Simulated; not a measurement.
# Ge2Pt2Mn2, a composed functional: a self-consistent calculation at fixed positions

Program: an electronic-structure code (development build), plane waves with its own PAW datasets. The cell is a known structure type with other elements put in, then strained and with its atoms displaced. It was generated, and needn't be a real material.

## Input

Lengths are in Å, energies in eV and positions fractional. Keys for the starting density, mixing and convergence are left out.

```yaml
crystal:
  lattice:
    - [4.449554, -0.07138, -0.07756]
    - [-2.286594, 3.757292, 0.108723]
    - [-0.099925, 0.104052, 5.709864]
  atoms:
    - { symbol: Ge, position: [0.357487, 0.657801, 0.775211] }
    - { symbol: Ge, position: [0.645721, 0.29131, 0.224817] }
    - { symbol: Pt, position: [0.328006, 0.696988, 0.234635] }
    - { symbol: Pt, position: [0.733941, 0.331135, 0.746472] }
    - { symbol: Mn, position: [0.983235, 0.024024, 0.951257] }
    - { symbol: Mn, position: [0.001839, 0.052709, 0.501224] }
kpoints:
  mp_grid: { grid: [5, 5, 3], shift: [0.5, 0.0, 0.0] }
magnetization:
  spin_polarized: false
scf:
  occupations: { method: fermi_dirac }
  lower_state_search: "off"
hamiltonian:
  pseudopotentials: { kind: paw }
  xc: { exchange: b88, correlation: none }
basis:
  ecutwfc: 420
```

## Result

- Free energy: -41136.7018 eV per cell, -6856.1170 eV per atom (its zero depends on the PAW datasets)
- Energy extrapolated to zero smearing: -41136.5144 eV per cell
- Valence electrons: 94
- k-points at the start of the run: 38
- Spin: not polarised

Electrons near each atom are the smooth valence density's integral over a sphere (radii in Å: Ge 1.40, Pt 1.40, Mn 1.40). The spheres may overlap, only waves up to 11 Å⁻¹ are summed, and the values aren't ionic charges.

| Atom | Electrons |
|---|---|
| Ge 1 | 13.30 |
| Ge 2 | 13.28 |
| Pt 3 | 17.20 |
| Pt 4 | 17.24 |
| Mn 5 | 14.59 |
| Mn 6 | 14.31 |

Long-wave Fourier components of the smooth valence density, as its integral over the cell times exp(-iG·r), in electrons:

| h k l | d, Å | Re | Im |
|---|---|---|---|
| 0 0 1 | 5.704 | 4.42 | 4.21 |
| 1 -1 0 | 3.870 | -7.04 | 10.6 |
| 1 0 0 | 3.764 | 2.68 | 2.71 |
| 0 1 0 | 3.718 | 3.49 | -6.02 |
| 1 -1 -1 | 3.277 | 0.75 | -4.21 |
| 0 1 1 | 3.168 | 1.99 | 1.63 |
| 1 0 -1 | 3.157 | 3.22 | -7.41 |
| 1 -1 1 | 3.133 | -5.44 | 4.99 |
| 1 0 1 | 3.127 | -9.07 | 7.37 |
| 0 1 -1 | 3.065 | -4.72 | 4.33 |
| 0 0 2 | 2.852 | -20.0 | 3.25 |
| 1 -1 -2 | 2.351 | 39.4 | -4.73 |
| 0 1 2 | 2.304 | 24.9 | 1.35 |
| 1 0 -2 | 2.285 | 26.9 | -5.90 |

This state isn't known to be the ground state.
